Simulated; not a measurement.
# Au2Ag2Te4, PBE0: a self-consistent calculation at fixed positions

Program: an electronic-structure code (development build), plane waves with its own PAW datasets. The cell is strained, with displaced atoms. It was generated, and needn't be a real material.

## Input

Lengths are in Å, energies in eV and positions fractional. Keys for the starting density, mixing and convergence are left out.

```yaml
crystal:
  lattice:
    - [5.145871, -0.200388, 0.052645]
    - [-0.172817, 4.557439, 0.102483]
    - [0.081622, 0.172272, 7.244071]
  atoms:
    - { symbol: Au, position: [0.008007, 0.057896, 0.986706] }
    - { symbol: Au, position: [0.006521, 0.996976, 0.508619] }
    - { symbol: Ag, position: [0.462073, 0.546197, 0.975981] }
    - { symbol: Ag, position: [0.518194, 0.503415, 0.51438] }
    - { symbol: Te, position: [0.64551, 0.021503, 0.228724] }
    - { symbol: Te, position: [0.317741, 0.982581, 0.754671] }
    - { symbol: Te, position: [0.098566, 0.496026, 0.279105] }
    - { symbol: Te, position: [0.867053, 0.544242, 0.740485] }
kpoints:
  mp_grid: { grid: [2, 3, 2], shift: [0, 0, 0] }
magnetization:
  spin_polarized: false
scf:
  occupations: { method: fermi_dirac }
hamiltonian:
  pseudopotentials: { kind: paw }
  xc: pbe0
basis:
  ecutwfc: 420
```

## Result

The hybrid ran on the mesh above. Its free energy and density were then corrected to a 4×4×3 mesh, by adding the change that a PBE run showed between the two meshes.

- Free energy: -69415.1979 eV per cell, -8676.8997 eV per atom (its zero depends on the PAW datasets)
- Valence electrons: 140
- k-points at the start of the run: 8
- Spin: not polarised

Electrons near each atom are the smooth valence density's integral over a sphere (radii in Å: Au 1.40, Ag 1.40, Te 1.40). The spheres may overlap, only waves up to 11 Å⁻¹ are summed, and the values aren't ionic charges.

| Atom | Electrons |
|---|---|
| Au 1 | 18.20 |
| Au 2 | 18.11 |
| Ag 3 | 18.17 |
| Ag 4 | 18.22 |
| Te 5 | 14.18 |
| Te 6 | 14.51 |
| Te 7 | 14.13 |
| Te 8 | 14.31 |

Long-wave Fourier components of the smooth valence density, as its integral over the cell times exp(-iG·r), in electrons:

| h k l | d, Å | Re | Im |
|---|---|---|---|
| 0 0 1 | 7.237 | -1.27 | 6.92 |
| 1 0 0 | 5.133 | 5.72 | -2.88 |
| 0 1 0 | 4.543 | -1.14 | 2.47 |
| 1 0 1 | 4.236 | 2.13 | -4.60 |
| 1 0 -1 | 4.140 | -7.79 | -2.92 |
| 0 1 1 | 3.933 | -2.10 | -2.91 |
| 0 1 -1 | 3.768 | 10.5 | -0.45 |
| 0 0 2 | 3.618 | 12.2 | 2.79 |
| 1 -1 0 | 3.541 | 25.8 | 4.22 |
| 1 1 0 | 3.278 | 25.7 | -8.42 |
| 1 -1 -1 | 3.207 | -30.6 | 2.59 |
| 1 -1 1 | 3.156 | 26.7 | 22.2 |
| 1 1 1 | 3.044 | 28.3 | 2.80 |
| 1 0 2 | 2.992 | 1.65 | -0.39 |

This state isn't known to be the ground state.
